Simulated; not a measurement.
# NiO2H2, ωPBEh: a self-consistent calculation at fixed positions

Program: an electronic-structure code (development build), plane waves with its own PAW datasets. The cell matches entry 1548811 of the Crystallography Open Database, at 1.032 times its volume per atom.

## Input

Lengths are in Å, energies in eV and positions fractional. Keys for the starting density, mixing and convergence are left out.

```yaml
crystal:
  lattice:
    - [3.15979549, 0.0, 0.0]
    - [-1.57989774, 2.73646495, 0.0]
    - [0.0, 0.0, 4.65460472]
  atoms:
    - { symbol: Ni, position: [0.0, 0.0, 0.0], spin: 2.0 }
    - { symbol: O, position: [0.3333, 0.6667, 0.2153] }
    - { symbol: O, position: [0.6667, 0.3333, 0.7847] }
    - { symbol: H, position: [0.3333, 0.6667, 0.4537] }
    - { symbol: H, position: [0.6667, 0.3333, 0.5463] }
kpoints:
  mp_grid: { grid: [4, 4, 2], shift: [0, 0, 0] }
magnetization:
  spin_polarized: true
scf:
  occupations: { method: gaussian, width: 0.0263 }
hamiltonian:
  pseudopotentials: { kind: paw }
  xc: wpbeh
basis:
  ecutwfc: 420
```

## Result

The hybrid ran on the mesh above. Its free energy and density were then corrected to a 7×7×4 mesh, by adding the change that a PBE run showed between the two meshes.

- Free energy: -7005.2777 eV per cell, -1401.0555 eV per atom (its zero depends on the PAW datasets)
- Valence electrons: 32
- k-points at the start of the run: 14
- Spin: collinear
- Total spin moment of the cell: about 2.0 μB

Electrons near each atom are the smooth valence density's integral over a sphere (radii in Å: Ni 1.38, O 0.95, H 0.66). The spheres may overlap, only waves up to 11 Å⁻¹ are summed, and the values aren't ionic charges. The spin moments are the program's own, from other spheres that don't overlap.

| Atom | Electrons | Spin moment, μB |
|---|---|---|
| Ni 1 | 17.54 | 1.73 |
| O 2 | 5.77 | 0.07 |
| O 3 | 5.77 | 0.07 |
| H 4 | 0.76 | 0.00 |
| H 5 | 0.76 | 0.00 |

Long-wave Fourier components of the smooth valence density, as its integral over the cell times exp(-iG·r), in electrons:

| h k l | d, Å | Re | Im |
|---|---|---|---|
| 0 0 1 | 4.655 | 16.6 | 0.00 |
| 0 1 0 | 2.736 | 8.22 | 0.00 |
| 1 0 0 | 2.736 | 8.22 | 0.00 |
| 1 -1 0 | 2.736 | 8.21 | 0.00 |
| 1 0 1 | 2.359 | 4.95 | 0.00 |
| 1 0 -1 | 2.359 | 17.8 | 0.00 |
| 0 1 1 | 2.359 | 17.8 | 0.00 |
| 0 1 -1 | 2.359 | 4.95 | 0.00 |
| 1 -1 1 | 2.359 | 17.8 | 0.00 |
| 1 -1 -1 | 2.359 | 4.95 | 0.00 |
| 0 0 2 | 2.327 | 5.58 | 0.00 |
| 0 1 2 | 1.773 | 13.0 | 0.00 |
| 0 1 -2 | 1.773 | 9.99 | 0.00 |
| 1 0 2 | 1.773 | 9.99 | 0.00 |

This state isn't known to be the ground state.
